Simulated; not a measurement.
# Y2Mn2O6, PBE +U: a self-consistent calculation at fixed positions

Program: an electronic-structure code (development build), plane waves with its own PAW datasets. The cell is strained, with displaced atoms. It was generated, and needn't be a real material.

## Input

Lengths are in Å, energies in eV and positions fractional. Keys for the starting density, mixing and convergence are left out.

```yaml
crystal:
  lattice:
    - [1.792721, 3.027404, -0.02027]
    - [-3.60549, 0.011569, 0.022528]
    - [-0.070459, -0.032525, 11.185135]
  atoms:
    - { symbol: "Y", position: [0.022877, 0.004038, 0.999576] }
    - { symbol: "Y", position: [0.993877, 0.990313, 0.498526] }
    - { symbol: Mn, position: [0.658335, 0.335086, 0.252967], spin: 4.5 }
    - { symbol: Mn, position: [0.34718, 0.677052, 0.748093], spin: 4.5 }
    - { symbol: O, position: [0.98328, 0.990169, 0.24582] }
    - { symbol: O, position: [0.006475, 0.999802, 0.748669] }
    - { symbol: O, position: [0.652437, 0.342585, 0.081673] }
    - { symbol: O, position: [0.35394, 0.700855, 0.587224] }
    - { symbol: O, position: [0.644775, 0.332751, 0.413073] }
    - { symbol: O, position: [0.340763, 0.678689, 0.912166] }
kpoints:
  mp_grid: { grid: [6, 6, 2], shift: [0.5, 0.5, 0.5] }
magnetization:
  spin_polarized: true
scf:
  occupations: { method: cold, width: 0.2759 }
hamiltonian:
  pseudopotentials: { kind: paw }
  xc: pbe
  hubbard:
    projectors: all-electron-ortho-atomic
    sites: [{ species: Mn, l: d, u_eff: 5.99 }]
basis:
  ecutwfc: 420
```

## Result

- Free energy: -18905.8170 eV per cell, -1890.5817 eV per atom (its zero depends on the PAW datasets)
- Energy extrapolated to zero smearing: -18905.8186 eV per cell
- Valence electrons: 88
- k-points at the start of the run: 36
- Spin: collinear
- Total spin moment of the cell: about 8.0 μB

Electrons near each atom are the smooth valence density's integral over a sphere (radii in Å: Y 1.40, Mn 1.40, O 0.95). The spheres may overlap, only waves up to 11 Å⁻¹ are summed, and the values aren't ionic charges. The spin moments are the program's own, from other spheres that don't overlap.

| Atom | Electrons | Spin moment, μB |
|---|---|---|
| Y 1 | 9.13 | 0.01 |
| Y 2 | 9.10 | 0.01 |
| Mn 3 | 15.04 | 3.32 |
| Mn 4 | 15.19 | 3.29 |
| O 5 | 5.68 | -0.06 |
| O 6 | 5.68 | -0.07 |
| O 7 | 5.80 | -0.05 |
| O 8 | 5.84 | -0.03 |
| O 9 | 5.84 | -0.03 |
| O 10 | 5.81 | -0.04 |

Long-wave Fourier components of the smooth valence density, as its integral over the cell times exp(-iG·r), in electrons:

| h k l | d, Å | Re | Im |
|---|---|---|---|
| 0 0 1 | 11.184 | -0.22 | 0.15 |
| 0 0 2 | 5.592 | -9.77 | 0.18 |
| 0 0 3 | 3.728 | 1.24 | -0.16 |
| 0 1 0 | 3.108 | 2.07 | 1.57 |
| 1 -1 0 | 3.090 | 1.99 | -1.81 |
| 1 0 0 | 3.033 | -2.45 | -0.20 |
| 0 1 1 | 3.001 | -26.6 | 0.78 |
| 1 -1 -1 | 2.989 | 26.4 | 0.90 |
| 0 1 -1 | 2.989 | 25.5 | -1.85 |
| 1 -1 1 | 2.968 | -25.5 | -1.72 |
| 1 0 -1 | 2.932 | -24.3 | -0.69 |
| 1 0 1 | 2.923 | 25.4 | -1.26 |
| 0 0 4 | 2.796 | 28.2 | 0.22 |
| 0 1 2 | 2.726 | 7.46 | -1.05 |

This state isn't known to be the ground state.
